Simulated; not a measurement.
# LaS, r2SCANh: a self-consistent calculation at fixed positions

Program: an electronic-structure code (development build), plane waves with its own PAW datasets. The cell is a known structure type with other elements put in, at an estimated volume, with no exact symmetry. It was generated, and needn't be a real material.

## Input

Lengths are in Å, energies in eV and positions fractional. Keys for the starting density, mixing and convergence are left out.

```yaml
crystal:
  lattice:
    - [3.80842781, 0.08314715, -0.04117645]
    - [0.08314715, 3.79711038, -0.06494664]
    - [-0.04238382, -0.06685022, 3.9390193]
  atoms:
    - { symbol: La, position: [0.4772, 0.53648, 0.462754] }
    - { symbol: S, position: [0.980318, 0.958296, 0.044405] }
kpoints:
  mp_grid: { grid: [3, 3, 3], shift: [0, 0, 0] }
magnetization:
  spin_polarized: false
scf:
  occupations: { method: gaussian, width: 0.0112 }
hamiltonian:
  pseudopotentials: { kind: paw }
  xc: r2scanh
basis:
  ecutwfc: 500
```

## Result

The hybrid ran on the mesh above. Its free energy and density were then corrected to a 5×5×5 mesh, by adding the change that an r2SCAN run showed between the two meshes.

- Free energy: -7174.0700 eV per cell, -3587.0350 eV per atom (its zero depends on the PAW datasets)
- Valence electrons: 17
- k-points at the start of the run: 14
- Spin: not polarised

Electrons near each atom are the smooth valence density's integral over a sphere (radii in Å: La 1.40, S 1.32). The spheres may overlap, only waves up to 11 Å⁻¹ are summed, and the values aren't ionic charges.

| Atom | Electrons |
|---|---|
| La 1 | 8.14 |
| S 2 | 5.29 |

Long-wave Fourier components of the smooth valence density, as its integral over the cell times exp(-iG·r), in electrons:

| h k l | d, Å | Re | Im |
|---|---|---|---|
| 0 0 1 | 3.937 | -1.92 | -2.46 |
| 1 0 0 | 3.805 | -1.78 | -0.33 |
| 0 1 0 | 3.793 | -1.78 | 2.27 |
| 0 1 -1 | 2.778 | 5.02 | -0.34 |
| 1 0 -1 | 2.764 | 5.48 | 0.58 |
| 1 1 0 | 2.746 | 5.39 | 0.55 |
| 1 0 1 | 2.708 | 5.16 | 0.86 |
| 0 1 1 | 2.687 | 5.34 | -0.02 |
| 1 -1 0 | 2.630 | 4.81 | 0.81 |
| 1 1 -1 | 2.295 | -1.06 | 1.45 |
| 1 1 1 | 2.212 | -0.81 | -0.17 |
| 1 -1 1 | 2.196 | -0.61 | -1.50 |
| 1 -1 -1 | 2.178 | -0.80 | -0.12 |
| 0 0 2 | 1.968 | 1.80 | 0.25 |

This state isn't known to be the ground state.
